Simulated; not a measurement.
# Co2F4H2, r2SCAN: a self-consistent calculation at fixed positions

Program: an electronic-structure code (development build), plane waves with its own PAW datasets. The cell is a known structure type with other elements put in, at an estimated volume. It was generated, and needn't be a real material.

## Input

Lengths are in Å, energies in eV and positions fractional. Keys for the starting density, mixing and convergence are left out.

```yaml
crystal:
  lattice:
    - [1.49011373, 2.5809491, 0.0]
    - [-1.49011373, 2.5809491, 0.0]
    - [0.0, 0.0, 9.19120707]
  atoms:
    - { symbol: Co, position: [0.0, 0.0, 0.0], spin: 3.0 }
    - { symbol: Co, position: [0.0, 0.0, 0.5], spin: -3.0 }
    - { symbol: F, position: [0.33333, 0.33334, 0.1077], spin: 0.0 }
    - { symbol: F, position: [0.66666, 0.66667, 0.6077], spin: 0.0 }
    - { symbol: F, position: [0.33333, 0.33334, 0.3923], spin: 0.0 }
    - { symbol: F, position: [0.66667, 0.66667, 0.8923], spin: 0.0 }
    - { symbol: H, position: [0.33333, 0.33334, 0.25], spin: 0.0 }
    - { symbol: H, position: [0.66666, 0.66667, 0.75], spin: 0.0 }
kpoints:
  mp_grid: { grid: [7, 7, 2], shift: [0.0, 0.0, 0.5] }
magnetization:
  spin_polarized: true
scf:
  occupations: { method: fermi_dirac }
hamiltonian:
  pseudopotentials: { kind: paw }
  xc: r2scan
basis:
  ecutwfc: 500
```

## Result

- Free energy: -13529.6752 eV per cell, -1691.2094 eV per atom (its zero depends on the PAW datasets)
- Energy extrapolated to zero smearing: -13529.6320 eV per cell
- Valence electrons: 64
- k-points at the start of the run: 12
- Spin: collinear
- Total spin moment of the cell: about 0.0 μB

Electrons near each atom are the smooth valence density's integral over a sphere (radii in Å: Co 1.39, F 0.96, H 0.66). The spheres may overlap, only waves up to 11 Å⁻¹ are summed, and the values aren't ionic charges. The spin moments are the program's own, from other spheres that don't overlap.

| Atom | Electrons | Spin moment, μB |
|---|---|---|
| Co 1 | 17.16 | 1.89 |
| Co 2 | 17.16 | -1.89 |
| F 3 | 6.82 | 0.04 |
| F 4 | 6.82 | -0.04 |
| F 5 | 6.82 | -0.04 |
| F 6 | 6.82 | 0.04 |
| H 7 | 0.57 | 0.00 |
| H 8 | 0.57 | 0.00 |

Long-wave Fourier components of the smooth valence density, as its integral over the cell times exp(-iG·r), in electrons:

| h k l | d, Å | Re | Im |
|---|---|---|---|
| 0 0 2 | 4.596 | 33.5 | 0.00 |
| 0 1 0 | 2.581 | 13.2 | 0.00 |
| 1 0 0 | 2.581 | 13.2 | 0.00 |
| 1 1 0 | 2.581 | 13.2 | 0.00 |
| 0 1 1 | 2.485 | -11.1 | 0.00 |
| 0 1 -1 | 2.485 | 11.1 | 0.00 |
| 1 0 1 | 2.485 | -11.1 | 0.00 |
| 1 0 -1 | 2.485 | 11.1 | 0.00 |
| 1 1 1 | 2.485 | 11.1 | 0.00 |
| 1 1 -1 | 2.485 | -11.1 | 0.00 |
| 0 0 4 | 2.298 | 5.72 | 0.00 |
| 0 1 2 | 2.250 | 19.9 | 0.00 |
| 0 1 -2 | 2.250 | 19.9 | 0.00 |
| 1 0 2 | 2.250 | 19.9 | 0.00 |

This state isn't known to be the ground state.
